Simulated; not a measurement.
# B2O6Li2Cr2, PBE +U: a self-consistent calculation at fixed positions

Program: an electronic-structure code (development build), plane waves with its own PAW datasets. The cell is a known structure type with other elements put in, at an estimated volume. It was generated, and needn't be a real material.

## Input

Lengths are in Å, energies in eV and positions fractional. Keys for the starting density, mixing and convergence are left out.

```yaml
crystal:
  lattice:
    - [1.86711356, 3.79078375, 2.46776862]
    - [5.74574594, 0.0, 0.0]
    - [-0.0310206, 0.12191209, -4.93553724]
  atoms:
    - { symbol: B, position: [0.1958, 0.734, 0.9317], spin: 0.0 }
    - { symbol: B, position: [0.8042, 0.266, 0.0683], spin: 0.0 }
    - { symbol: O, position: [0.3716, 0.8183, 0.8583], spin: 0.0 }
    - { symbol: O, position: [0.6284, 0.1817, 0.1417], spin: 0.0 }
    - { symbol: O, position: [0.2702, 0.6993, 0.2222], spin: 0.0 }
    - { symbol: O, position: [0.7298, 0.3007, 0.7778], spin: 0.0 }
    - { symbol: Li, position: [0.434, 0.334, 0.367], spin: 0.0 }
    - { symbol: Li, position: [0.566, 0.666, 0.633], spin: 0.0 }
    - { symbol: Cr, position: [0.15638, 0.23398, 0.74216], spin: 3.0 }
    - { symbol: Cr, position: [0.84362, 0.76602, 0.25784], spin: -3.0 }
    - { symbol: O, position: [0.0426, 0.322, 0.287], spin: 0.0 }
    - { symbol: O, position: [0.9574, 0.678, 0.713], spin: 0.0 }
kpoints:
  mp_grid: { grid: [5, 4, 4], shift: [0.0, 0.5, 0.0] }
magnetization:
  spin_polarized: true
scf:
  occupations: { method: fermi_dirac, width: 0.0105 }
  lower_state_search: "off"
hamiltonian:
  pseudopotentials: { kind: paw }
  xc: pbe
  hubbard:
    projectors: all-electron-ortho-atomic
    sites: [{ species: Cr, l: d, u_eff: 1.89 }]
basis:
  ecutwfc: 420
```

## Result

- Free energy: -10886.4996 eV per cell, -907.2083 eV per atom (its zero depends on the PAW datasets)
- Energy extrapolated to zero smearing: -10886.4996 eV per cell
- Valence electrons: 76
- k-points at the start of the run: 40
- Spin: collinear
- Total spin moment of the cell: about 0.0 μB

Electrons near each atom are the smooth valence density's integral over a sphere (radii in Å: B 1.15, O 0.95, Li 1.40, Cr 1.40). The spheres may overlap, only waves up to 11 Å⁻¹ are summed, and the values aren't ionic charges. The spin moments are the program's own, from other spheres that don't overlap.

| Atom | Electrons | Spin moment, μB |
|---|---|---|
| B 1 | 6.45 | -0.01 |
| B 2 | 6.45 | 0.01 |
| O 3 | 5.99 | -0.01 |
| O 4 | 5.99 | 0.01 |
| O 5 | 6.02 | -0.02 |
| O 6 | 6.02 | 0.02 |
| Li 7 | 4.84 | 0.00 |
| Li 8 | 4.84 | 0.00 |
| Cr 9 | 13.29 | 3.08 |
| Cr 10 | 13.29 | -3.08 |
| O 11 | 6.00 | 0.03 |
| O 12 | 6.00 | -0.03 |

Long-wave Fourier components of the smooth valence density, as its integral over the cell times exp(-iG·r), in electrons:

| h k l | d, Å | Re | Im |
|---|---|---|---|
| 0 1 0 | 5.178 | -4.20 | 0.00 |
| 0 0 1 | 4.203 | 5.17 | 0.00 |
| 1 0 -1 | 4.109 | -15.0 | 0.00 |
| 1 1 0 | 4.040 | -5.97 | 0.00 |
| 1 0 0 | 3.851 | 10.5 | 0.00 |
| 0 1 1 | 3.690 | 14.5 | 0.00 |
| 1 1 -1 | 3.689 | -9.07 | 0.00 |
| 0 1 -1 | 2.957 | -5.55 | 0.00 |
| 1 -1 -1 | 2.892 | -11.3 | 0.00 |
| 1 2 0 | 2.777 | -9.80 | 0.00 |
| 1 -1 0 | 2.597 | -0.64 | 0.00 |
| 0 2 0 | 2.589 | -37.5 | 0.00 |
| 1 1 1 | 2.482 | 20.1 | 0.00 |
| 1 2 -1 | 2.482 | 2.50 | 0.00 |

This state isn't known to be the ground state.
